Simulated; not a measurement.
# In2Na2, HSE06: a self-consistent calculation at fixed positions

Program: an electronic-structure code (development build), plane waves with its own PAW datasets. The cell matches entry 1538895 of the Crystallography Open Database, at 1.044 times its volume per atom.

## Input

Lengths are in Å, energies in eV and positions fractional. Keys for the starting density, mixing and convergence are left out.

```yaml
crystal:
  lattice:
    - [0.0, 3.718782, 3.718782]
    - [3.718782, 0.0, 3.718782]
    - [3.718782, 3.718782, 0.0]
  atoms:
    - { symbol: In, position: [0.0, 0.0, 0.0] }
    - { symbol: In, position: [0.25, 0.25, 0.25] }
    - { symbol: Na, position: [0.5, 0.5, 0.5] }
    - { symbol: Na, position: [0.75, 0.75, 0.75] }
kpoints:
  mp_grid: { grid: [3, 3, 3], shift: [0, 0, 0] }
magnetization:
  spin_polarized: false
scf:
  occupations: { method: fermi_dirac }
hamiltonian:
  pseudopotentials: { kind: paw }
  xc: hse06
basis:
  ecutwfc: 420
```

## Result

The hybrid ran on the mesh above. Its free energy and density were then corrected to a 4×4×4 mesh, by adding the change that a PBE run showed between the two meshes.

- Free energy: -14176.9776 eV per cell, -3544.2444 eV per atom (its zero depends on the PAW datasets)
- Valence electrons: 44
- k-points at the start of the run: 4
- Spin: not polarised

Electrons near each atom are the smooth valence density's integral over a sphere (radii in Å: In 1.40, Na 1.40). The spheres may overlap, only waves up to 11 Å⁻¹ are summed, and the values aren't ionic charges.

| Atom | Electrons |
|---|---|
| In 1 | 11.39 |
| In 2 | 11.39 |
| Na 3 | 8.27 |
| Na 4 | 8.27 |

Long-wave Fourier components of the smooth valence density, as its integral over the cell times exp(-iG·r), in electrons:

| h k l | d, Å | Re | Im |
|---|---|---|---|
| 0 0 1 | 4.294 | 2.28 | -2.28 |
| 0 1 0 | 4.294 | 2.28 | -2.28 |
| 1 0 0 | 4.294 | 2.28 | -2.28 |
| 1 1 1 | 4.294 | 2.28 | 2.28 |
| 0 1 -1 | 2.630 | 25.7 | 0.00 |
| 1 0 -1 | 2.630 | 25.7 | 0.00 |
| 1 1 2 | 2.630 | 25.7 | 0.00 |
| 1 -1 0 | 2.630 | 25.7 | 0.00 |
| 1 2 1 | 2.630 | 25.7 | 0.00 |
| 2 1 1 | 2.630 | 25.7 | 0.00 |
| 1 1 -1 | 2.243 | -0.30 | 0.30 |
| 1 2 0 | 2.243 | -0.30 | -0.30 |
| 2 1 0 | 2.243 | -0.30 | -0.30 |
| 2 2 1 | 2.243 | -0.30 | 0.30 |

This state isn't known to be the ground state.
